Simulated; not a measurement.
# Sc2Ca6, PBE: a self-consistent calculation at fixed positions

Program: an electronic-structure code (development build), plane waves with its own PAW datasets. The cell is a known structure type with other elements put in, at an estimated volume. It was generated, and needn't be a real material.

## Input

Lengths are in Å, energies in eV and positions fractional. Keys for the starting density, mixing and convergence are left out.

```yaml
crystal:
  lattice:
    - [2.723649, 4.717496, 0.0]
    - [-2.723649, 4.717496, 0.0]
    - [0.0, 0.0, 5.203142]
  atoms:
    - { symbol: Sc, position: [0.3333, 0.3334, 0.25] }
    - { symbol: Sc, position: [0.6666, 0.6667, 0.75] }
    - { symbol: Ca, position: [0.833, 0.833, 0.25] }
    - { symbol: Ca, position: [0.167, 0.666, 0.75] }
    - { symbol: Ca, position: [0.334, 0.833, 0.25] }
    - { symbol: Ca, position: [0.167, 0.167, 0.75] }
    - { symbol: Ca, position: [0.833, 0.334, 0.25] }
    - { symbol: Ca, position: [0.666, 0.167, 0.75] }
kpoints:
  mp_grid: { grid: [4, 4, 4], shift: [0.0, 0.0, 0.0] }
magnetization:
  spin_polarized: false
scf:
  occupations: { method: fermi_dirac }
  lower_state_search: "off"
hamiltonian:
  pseudopotentials: { kind: paw }
  xc: pbe
basis:
  ecutwfc: 420
```

## Result

- Free energy: -15154.6641 eV per cell, -1894.3330 eV per atom (its zero depends on the PAW datasets)
- Energy extrapolated to zero smearing: -15154.5124 eV per cell
- Valence electrons: 82
- k-points at the start of the run: 21
- Spin: not polarised

Electrons near each atom are the smooth valence density's integral over a sphere (radii in Å: Sc 1.40, Ca 1.40). The spheres may overlap, only waves up to 11 Å⁻¹ are summed, and the values aren't ionic charges.

| Atom | Electrons |
|---|---|
| Sc 1 | 10.11 |
| Sc 2 | 10.11 |
| Ca 3 | 9.18 |
| Ca 4 | 9.18 |
| Ca 5 | 9.18 |
| Ca 6 | 9.18 |
| Ca 7 | 9.18 |
| Ca 8 | 9.18 |

Long-wave Fourier components of the smooth valence density, as its integral over the cell times exp(-iG·r), in electrons:

| h k l | d, Å | Re | Im |
|---|---|---|---|
| 0 1 0 | 4.718 | -1.06 | 0.00 |
| 1 0 0 | 4.718 | -1.06 | 0.00 |
| 1 1 0 | 4.718 | -1.06 | 0.00 |
| 0 1 1 | 3.495 | -1.36 | 0.00 |
| 0 1 -1 | 3.495 | 1.36 | 0.00 |
| 1 0 1 | 3.495 | -1.36 | 0.00 |
| 1 0 -1 | 3.495 | 1.36 | 0.00 |
| 1 1 1 | 3.495 | 1.37 | 0.00 |
| 1 1 -1 | 3.495 | -1.37 | 0.00 |
| 1 -1 0 | 2.724 | 1.31 | 0.01 |
| 1 2 0 | 2.724 | 1.31 | 0.00 |
| 2 1 0 | 2.724 | 1.31 | 0.00 |
| 0 0 2 | 2.602 | -40.3 | 0.00 |
| 0 2 0 | 2.359 | -18.1 | 0.00 |

This state isn't known to be the ground state.
